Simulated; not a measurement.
# Be2Cl2O6N6, a composed functional: a self-consistent calculation at fixed positions

Program: an electronic-structure code (development build), plane waves with its own PAW datasets. The cell is a known structure type with other elements put in, at an estimated volume. It was generated, and needn't be a real material.

## Input

Lengths are in Å, energies in eV and positions fractional. Keys for the starting density, mixing and convergence are left out.

```yaml
crystal:
  lattice:
    - [7.046381, 0.0, 0.0]
    - [-3.52319, 6.102346, 0.0]
    - [0.0, 0.0, 5.936075]
  atoms:
    - { symbol: Be, position: [0.6667, 0.3333, 0.28987] }
    - { symbol: Be, position: [0.3334, 0.6667, 0.78987] }
    - { symbol: Cl, position: [0.6667, 0.3333, 0.6626] }
    - { symbol: Cl, position: [0.3334, 0.6667, 0.1626] }
    - { symbol: O, position: [0.8637, 0.7274, 0.0581] }
    - { symbol: O, position: [0.1363, 0.8637, 0.5581] }
    - { symbol: O, position: [0.2726, 0.1363, 0.0581] }
    - { symbol: O, position: [0.1363, 0.2726, 0.5581] }
    - { symbol: O, position: [0.8637, 0.1363, 0.0581] }
    - { symbol: O, position: [0.7274, 0.8637, 0.5581] }
    - { symbol: "N", position: [0.7935, 0.5869, 0.1828] }
    - { symbol: "N", position: [0.2066, 0.7935, 0.6828] }
    - { symbol: "N", position: [0.4131, 0.2066, 0.1828] }
    - { symbol: "N", position: [0.2065, 0.4131, 0.6828] }
    - { symbol: "N", position: [0.7934, 0.2065, 0.1828] }
    - { symbol: "N", position: [0.5869, 0.7934, 0.6828] }
kpoints:
  mp_grid: { grid: [3, 3, 3], shift: [0.0, 0.0, 0.0] }
magnetization:
  spin_polarized: false
scf:
  occupations: { method: fermi_dirac }
  lower_state_search: "off"
hamiltonian:
  pseudopotentials: { kind: paw }
  xc: { exchange: r2scan, correlation: pbe }
basis:
  ecutwfc: 500
```

## Result

- Free energy: -8057.7103 eV per cell, -503.6069 eV per atom (its zero depends on the PAW datasets)
- Energy extrapolated to zero smearing: -8057.4374 eV per cell
- Valence electrons: 84
- k-points at the start of the run: 14
- Spin: not polarised

Electrons near each atom are the smooth valence density's integral over a sphere (radii in Å: Be 1.31, Cl 1.28, O 0.95, N 1.02). The spheres may overlap, only waves up to 11 Å⁻¹ are summed, and the values aren't ionic charges.

| Atom | Electrons |
|---|---|
| Be 1 | 3.27 |
| Be 2 | 3.27 |
| Cl 3 | 6.24 |
| Cl 4 | 6.24 |
| O 5 | 6.10 |
| O 6 | 6.10 |
| O 7 | 6.10 |
| O 8 | 6.10 |
| O 9 | 6.10 |
| O 10 | 6.10 |
| N 11 | 5.74 |
| N 12 | 5.74 |
| N 13 | 5.74 |
| N 14 | 5.74 |
| N 15 | 5.74 |
| N 16 | 5.74 |

Long-wave Fourier components of the smooth valence density, as its integral over the cell times exp(-iG·r), in electrons:

| h k l | d, Å | Re | Im |
|---|---|---|---|
| 0 1 0 | 6.102 | 2.58 | 0.00 |
| 1 0 0 | 6.102 | 2.57 | 0.00 |
| 1 -1 0 | 6.102 | 2.57 | 0.00 |
| 0 1 1 | 4.255 | -6.12 | -4.36 |
| 0 1 -1 | 4.255 | 6.12 | -4.36 |
| 1 0 1 | 4.255 | 6.12 | 4.36 |
| 1 0 -1 | 4.255 | -6.12 | 4.36 |
| 1 -1 1 | 4.255 | -6.12 | -4.36 |
| 1 -1 -1 | 4.255 | 6.12 | -4.36 |
| 1 1 0 | 3.523 | 0.66 | 0.00 |
| 1 -2 0 | 3.523 | 0.66 | 0.00 |
| 2 -1 0 | 3.523 | 0.66 | -0.01 |
| 0 2 0 | 3.051 | -22.9 | 0.00 |
| 2 0 0 | 3.051 | -22.9 | 0.00 |

This state isn't known to be the ground state.
